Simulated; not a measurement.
# CdZnC2O6, PBE: a self-consistent calculation at fixed positions

Program: an electronic-structure code (development build), plane waves with its own PAW datasets. The cell is a known structure type with other elements put in, at an estimated volume. It was generated, and needn't be a real material.

## Input

Lengths are in Å, energies in eV and positions fractional. Keys for the starting density, mixing and convergence are left out.

```yaml
crystal:
  lattice:
    - [2.369809, 4.104627, 0.0]
    - [-2.369809, 4.104627, 0.0]
    - [0.0, -2.736418, 5.172872]
  atoms:
    - { symbol: Cd, position: [0.0, 0.0, 0.0] }
    - { symbol: Zn, position: [0.5, 0.5, 0.5] }
    - { symbol: C, position: [0.2435, 0.2435, 0.7305] }
    - { symbol: C, position: [0.7565, 0.7565, 0.2695] }
    - { symbol: O, position: [0.7618, 0.7662, 0.8367] }
    - { symbol: O, position: [0.3087, 0.7618, 0.8367] }
    - { symbol: O, position: [0.7662, 0.3087, 0.8367] }
    - { symbol: O, position: [0.2382, 0.2338, 0.1633] }
    - { symbol: O, position: [0.6913, 0.2382, 0.1633] }
    - { symbol: O, position: [0.2338, 0.6913, 0.1633] }
kpoints:
  mp_grid: { grid: [5, 5, 4], shift: [0.0, 0.0, 0.0] }
magnetization:
  spin_polarized: false
scf:
  occupations: { method: tetrahedron }
  lower_state_search: "off"
hamiltonian:
  pseudopotentials: { kind: paw }
  xc: pbe
basis:
  ecutwfc: 420
```

## Result

- Free energy: -15438.9909 eV per cell, -1543.8991 eV per atom (its zero depends on the PAW datasets)
- Valence electrons: 76
- k-points at the start of the run: 51
- Spin: not polarised

Electrons near each atom are the smooth valence density's integral over a sphere (radii in Å: Cd 1.40, Zn 1.40, C 1.06, O 0.95). The spheres may overlap, only waves up to 11 Å⁻¹ are summed, and the values aren't ionic charges.

| Atom | Electrons |
|---|---|
| Cd 1 | 23.06 |
| Zn 2 | 11.24 |
| C 3 | 2.80 |
| C 4 | 2.80 |
| O 5 | 5.69 |
| O 6 | 5.69 |
| O 7 | 5.69 |
| O 8 | 5.69 |
| O 9 | 5.69 |
| O 10 | 5.69 |

Long-wave Fourier components of the smooth valence density, as its integral over the cell times exp(-iG·r), in electrons:

| h k l | d, Å | Re | Im |
|---|---|---|---|
| 0 0 1 | 5.173 | 22.8 | 0.00 |
| 0 1 0 | 3.968 | 4.27 | 0.00 |
| 1 0 0 | 3.968 | 4.27 | 0.00 |
| 1 1 -1 | 3.968 | 4.27 | 0.00 |
| 0 1 -1 | 3.628 | 26.8 | 0.00 |
| 1 0 -1 | 3.628 | 26.8 | 0.00 |
| 1 1 0 | 3.628 | 26.8 | 0.00 |
| 0 1 1 | 2.820 | 15.8 | 0.00 |
| 1 0 1 | 2.820 | 15.8 | 0.00 |
| 1 1 -2 | 2.820 | 15.8 | 0.00 |
| 0 0 2 | 2.586 | 5.33 | 0.00 |
| 0 1 -2 | 2.476 | 12.2 | 0.00 |
| 1 0 -2 | 2.476 | 12.2 | 0.00 |
| 1 1 1 | 2.476 | 12.2 | 0.00 |

This state isn't known to be the ground state.
